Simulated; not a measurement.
# S4GaAlCd, a composed functional: a self-consistent calculation at fixed positions

Program: an electronic-structure code (development build), plane waves with its own PAW datasets. The cell is a known structure type with other elements put in, at an estimated volume, with no exact symmetry. It was generated, and needn't be a real material.

## Input

Lengths are in Å, energies in eV and positions fractional. Keys for the starting density, mixing and convergence are left out.

```yaml
crystal:
  lattice:
    - [3.92501704, -0.00080934, -0.03248132]
    - [-1.96320971, 3.41501381, 0.0020462]
    - [-0.10557495, -0.0532744, 12.62464795]
  atoms:
    - { symbol: S, position: [0.003637, 0.006361, 0.337484] }
    - { symbol: S, position: [0.338157, 0.656852, 0.105388] }
    - { symbol: Ga, position: [0.344376, 0.665291, 0.282303] }
    - { symbol: Al, position: [0.337858, 0.671849, 0.803092] }
    - { symbol: Cd, position: [0.008463, 0.001038, 0.540242] }
    - { symbol: S, position: [0.667318, 0.318568, 0.92179] }
    - { symbol: S, position: [0.335716, 0.678314, 0.60942] }
kpoints:
  mp_grid: { grid: [5, 5, 2], shift: [0.5, 0.0, 0.5] }
magnetization:
  spin_polarized: false
scf:
  occupations: { method: cold, width: 0.148 }
  lower_state_search: "off"
hamiltonian:
  pseudopotentials: { kind: paw }
  xc: { exchange: r2scan, correlation: pbesol }
basis:
  ecutwfc: 500
```

## Result

- Free energy: -16251.0850 eV per cell, -2321.5836 eV per atom (its zero depends on the PAW datasets)
- Energy extrapolated to zero smearing: -16251.0872 eV per cell
- Valence electrons: 60
- k-points at the start of the run: 25
- Spin: not polarised

Electrons near each atom are the smooth valence density's integral over a sphere (radii in Å: S 1.32, Ga 1.40, Al 1.40, Cd 1.40). The spheres may overlap, only waves up to 11 Å⁻¹ are summed, and the values aren't ionic charges.

| Atom | Electrons |
|---|---|
| S 1 | 5.44 |
| S 2 | 5.14 |
| Ga 3 | 12.13 |
| Al 4 | 1.63 |
| Cd 5 | 18.87 |
| S 6 | 5.00 |
| S 7 | 5.54 |

Long-wave Fourier components of the smooth valence density, as its integral over the cell times exp(-iG·r), in electrons:

| h k l | d, Å | Re | Im |
|---|---|---|---|
| 0 0 1 | 12.623 | -18.1 | -7.11 |
| 0 0 2 | 6.311 | 6.26 | -4.29 |
| 0 0 3 | 4.208 | -2.31 | 22.3 |
| 0 1 0 | 3.414 | 8.12 | 11.3 |
| 1 -1 0 | 3.404 | 8.33 | 11.6 |
| 1 0 0 | 3.402 | 7.15 | -12.1 |
| 0 1 -1 | 3.303 | -24.5 | -8.86 |
| 1 0 -1 | 3.300 | -7.47 | -0.54 |
| 1 -1 -1 | 3.295 | -25.2 | -6.45 |
| 0 1 1 | 3.289 | -7.29 | 1.07 |
| 1 -1 1 | 3.278 | -6.43 | 0.60 |
| 1 0 1 | 3.269 | -23.9 | 9.57 |
| 0 0 4 | 3.156 | 5.43 | -21.1 |
| 1 0 -2 | 3.018 | 17.7 | 11.4 |

This state isn't known to be the ground state.
